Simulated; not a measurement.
# Cd2Sb4Se6Br4Si, PBE: a self-consistent calculation at fixed positions

Program: an electronic-structure code (development build), plane waves with its own PAW datasets. The cell is a crystal's, with a point defect. It was generated, and needn't be a real material.

## Input

Lengths are in Å, energies in eV and positions fractional. Keys for the starting density, mixing and convergence are left out.

```yaml
crystal:
  lattice:
    - [0.019213, 4.086658, 0.128435]
    - [10.880702, -1.993226, 0.193569]
    - [-5.032126, 1.682357, -11.386013]
  atoms:
    - { symbol: Cd, position: [0.350572, 0.155583, 0.454504] }
    - { symbol: Cd, position: [0.644296, 0.849653, 0.547006] }
    - { symbol: Sb, position: [0.063992, 0.306426, 0.214033] }
    - { symbol: Sb, position: [0.960029, 0.695585, 0.790126] }
    - { symbol: Sb, position: [0.696926, 0.320859, 0.91362] }
    - { symbol: Sb, position: [0.292569, 0.677581, 0.08586] }
    - { symbol: Se, position: [0.327579, 0.503193, 0.861573] }
    - { symbol: Se, position: [0.667192, 0.50213, 0.140146] }
    - { symbol: Se, position: [0.098485, 0.177824, 0.980817] }
    - { symbol: Se, position: [0.898507, 0.828543, 0.02361] }
    - { symbol: Se, position: [0.474832, 0.140341, 0.221874] }
    - { symbol: Se, position: [0.552434, 0.867851, 0.787483] }
    - { symbol: Br, position: [0.209867, 0.075156, 0.649459] }
    - { symbol: Br, position: [0.788189, 0.927952, 0.35269] }
    - { symbol: Br, position: [0.895495, 0.339841, 0.548589] }
    - { symbol: Br, position: [0.108997, 0.656513, 0.455095] }
    - { symbol: Si, position: [0.548297, 0.502925, 0.52452] }
kpoints:
  mp_grid: { grid: [5, 2, 2], shift: [0.5, 0.0, 0.5] }
magnetization:
  spin_polarized: false
scf:
  occupations: { method: fermi_dirac }
  lower_state_search: "off"
hamiltonian:
  pseudopotentials: { kind: paw }
  xc: pbe
total_charge: 1
basis:
  ecutwfc: 420
```

## Result

- Free energy: -87041.1256 eV per cell, -5120.0662 eV per atom (its zero depends on the PAW datasets)
- Energy extrapolated to zero smearing: -87041.0498 eV per cell
- Valence electrons: 227
- k-points at the start of the run: 10
- Spin: not polarised

Electrons near each atom are the smooth valence density's integral over a sphere (radii in Å: Cd 1.40, Sb 1.40, Se 1.40, Br 1.40, Si 1.40). The spheres may overlap, only waves up to 11 Å⁻¹ are summed, and the values aren't ionic charges.

| Atom | Electrons |
|---|---|
| Cd 1 | 18.51 |
| Cd 2 | 18.48 |
| Sb 3 | 12.86 |
| Sb 4 | 12.85 |
| Sb 5 | 12.80 |
| Sb 6 | 12.81 |
| Se 7 | 14.88 |
| Se 8 | 14.86 |
| Se 9 | 14.86 |
| Se 10 | 14.84 |
| Se 11 | 14.84 |
| Se 12 | 14.81 |
| Br 13 | 5.98 |
| Br 14 | 5.98 |
| Br 15 | 6.06 |
| Br 16 | 6.01 |
| Si 17 | 2.62 |

Long-wave Fourier components of the smooth valence density, as its integral over the cell times exp(-iG·r), in electrons:

| h k l | d, Å | Re | Im |
|---|---|---|---|
| 0 0 1 | 11.312 | 27.3 | 0.15 |
| 0 1 0 | 9.862 | 4.59 | -0.72 |
| 0 1 -1 | 9.767 | 0.80 | 1.04 |
| 0 1 1 | 6.237 | -61.3 | 1.46 |
| 0 1 -2 | 6.164 | -3.80 | -0.69 |
| 0 0 2 | 5.656 | 23.4 | 0.22 |
| 0 2 -1 | 5.446 | 16.3 | -1.07 |
| 0 2 0 | 4.931 | -32.4 | 0.08 |
| 0 2 -2 | 4.883 | -20.5 | 1.47 |
| 0 1 2 | 4.197 | 22.7 | 1.27 |
| 0 1 -3 | 4.160 | -17.4 | -1.25 |
| 1 0 0 | 4.024 | -14.3 | 0.50 |
| 1 -1 1 | 3.966 | -8.73 | 0.41 |
| 0 2 1 | 3.948 | -27.3 | 1.79 |

This state isn't known to be the ground state.
